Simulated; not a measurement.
# Na3F3O3Mo, PBE: a self-consistent calculation at fixed positions

Program: an electronic-structure code (development build), plane waves with its own PAW datasets. The cell is strained, with displaced atoms. It was generated, and needn't be a real material.

## Input

Lengths are in Å, energies in eV and positions fractional. Keys for the starting density, mixing and convergence are left out.

```yaml
crystal:
  lattice:
    - [-0.171847, -3.394483, 4.49157]
    - [2.856783, -1.703053, -4.51437]
    - [5.990598, 0.120409, -0.13328]
  atoms:
    - { symbol: Na, position: [0.207262, 0.418019, 0.348236] }
    - { symbol: F, position: [0.810529, 0.947638, 0.692609] }
    - { symbol: F, position: [0.341397, 0.158718, 0.697988] }
    - { symbol: F, position: [0.134375, 0.493237, 0.687422] }
    - { symbol: O, position: [0.263709, 0.167789, 0.158032] }
    - { symbol: O, position: [0.704799, 0.933787, 0.166824] }
    - { symbol: O, position: [0.856515, 0.539072, 0.162497] }
    - { symbol: Mo, position: [0.987684, 0.011533, 0.992024] }
    - { symbol: Na, position: [0.726811, 0.477381, 0.79096] }
    - { symbol: Na, position: [0.4926, 0.022984, 0.476937] }
kpoints:
  mp_grid: { grid: [4, 5, 4], shift: [0.0, 0.0, 0.5] }
magnetization:
  spin_polarized: false
scf:
  occupations: { method: fermi_dirac }
  lower_state_search: "off"
hamiltonian:
  pseudopotentials: { kind: paw }
  xc: pbe
basis:
  ecutwfc: 420
```

## Result

- Free energy: -13549.9116 eV per cell, -1354.9912 eV per atom (its zero depends on the PAW datasets)
- Energy extrapolated to zero smearing: -13549.9116 eV per cell
- Valence electrons: 80
- k-points at the start of the run: 40
- Spin: not polarised

Electrons near each atom are the smooth valence density's integral over a sphere (radii in Å: Na 1.40, F 0.96, O 0.95, Mo 1.40). The spheres may overlap, only waves up to 11 Å⁻¹ are summed, and the values aren't ionic charges.

| Atom | Electrons |
|---|---|
| Na 1 | 8.41 |
| F 2 | 6.73 |
| F 3 | 6.72 |
| F 4 | 6.72 |
| O 5 | 5.61 |
| O 6 | 5.75 |
| O 7 | 5.56 |
| Mo 8 | 13.45 |
| Na 9 | 8.35 |
| Na 10 | 8.50 |

Long-wave Fourier components of the smooth valence density, as its integral over the cell times exp(-iG·r), in electrons:

| h k l | d, Å | Re | Im |
|---|---|---|---|
| 0 0 1 | 4.955 | 2.15 | 4.68 |
| 1 0 0 | 4.802 | 8.20 | 0.42 |
| 0 1 1 | 4.702 | 5.31 | 1.22 |
| 1 -1 0 | 4.462 | 10.0 | 0.98 |
| 1 -1 -1 | 4.206 | 9.43 | -6.81 |
| 0 1 0 | 4.088 | 8.35 | -11.1 |
| 1 0 1 | 3.978 | 8.99 | 10.6 |
| 1 0 -1 | 3.086 | 17.8 | 8.94 |
| 0 1 2 | 2.987 | 19.0 | -6.14 |
| 1 1 1 | 2.879 | 14.8 | -1.75 |
| 1 -1 1 | 2.824 | 19.5 | -5.56 |
| 2 -1 0 | 2.803 | 14.1 | 7.23 |
| 1 -2 -1 | 2.798 | 14.7 | 1.85 |
| 1 -1 -2 | 2.632 | -0.98 | 4.92 |

This state isn't known to be the ground state.
